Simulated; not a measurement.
# CSb, a composed functional: a self-consistent calculation at fixed positions

Program: an electronic-structure code (development build), plane waves with its own PAW datasets. The cell is a known structure type with other elements put in, then strained and with its atoms displaced. It was generated, and needn't be a real material.

## Input

Lengths are in Å, energies in eV and positions fractional. Keys for the starting density, mixing and convergence are left out.

```yaml
crystal:
  lattice:
    - [0.008402, 2.769266, 2.719903]
    - [2.705319, 0.035474, 2.692832]
    - [2.749241, 2.786116, -0.008448]
  atoms:
    - { symbol: C, position: [0.047706, 0.022612, 0.928093] }
    - { symbol: Sb, position: [0.489889, 0.454938, 0.528672] }
kpoints:
  mp_grid: { grid: [6, 6, 6], shift: [0.0, 0.0, 0.0] }
magnetization:
  spin_polarized: false
scf:
  occupations: { method: fermi_dirac }
  lower_state_search: "off"
hamiltonian:
  pseudopotentials: { kind: paw }
  xc: { exchange: { slater: 0.26, rpbe: 0.74 }, correlation: pbe }
basis:
  ecutwfc: 420
```

## Result

- Free energy: -6681.8285 eV per cell, -3340.9142 eV per atom (its zero depends on the PAW datasets)
- Energy extrapolated to zero smearing: -6681.8047 eV per cell
- Valence electrons: 19
- k-points at the start of the run: 112
- Spin: not polarised

Electrons near each atom are the smooth valence density's integral over a sphere (radii in Å: C 1.06, Sb 1.40). The spheres may overlap, only waves up to 11 Å⁻¹ are summed, and the values aren't ionic charges.

| Atom | Electrons |
|---|---|
| C 1 | 3.25 |
| Sb 2 | 12.80 |

Long-wave Fourier components of the smooth valence density, as its integral over the cell times exp(-iG·r), in electrons:

| h k l | d, Å | Re | Im |
|---|---|---|---|
| 0 0 1 | 3.180 | -6.86 | 2.68 |
| 1 1 1 | 3.166 | -6.61 | -1.48 |
| 1 0 0 | 3.154 | -6.81 | -1.28 |
| 0 1 0 | 3.112 | -6.34 | -2.84 |
| 1 0 1 | 2.760 | 10.2 | -0.64 |
| 0 1 1 | 2.723 | 9.96 | 1.45 |
| 1 1 0 | 2.710 | 9.36 | 1.86 |
| 1 1 2 | 1.957 | 6.63 | 0.36 |
| 2 1 1 | 1.940 | 6.41 | 1.02 |
| 1 0 -1 | 1.934 | 6.16 | 0.73 |
| 0 1 -1 | 1.927 | 5.80 | 2.00 |
| 1 -1 0 | 1.920 | 6.39 | -1.37 |
| 1 2 1 | 1.908 | 5.87 | 2.29 |
| 2 1 2 | 1.669 | -4.08 | -0.19 |

This state isn't known to be the ground state.
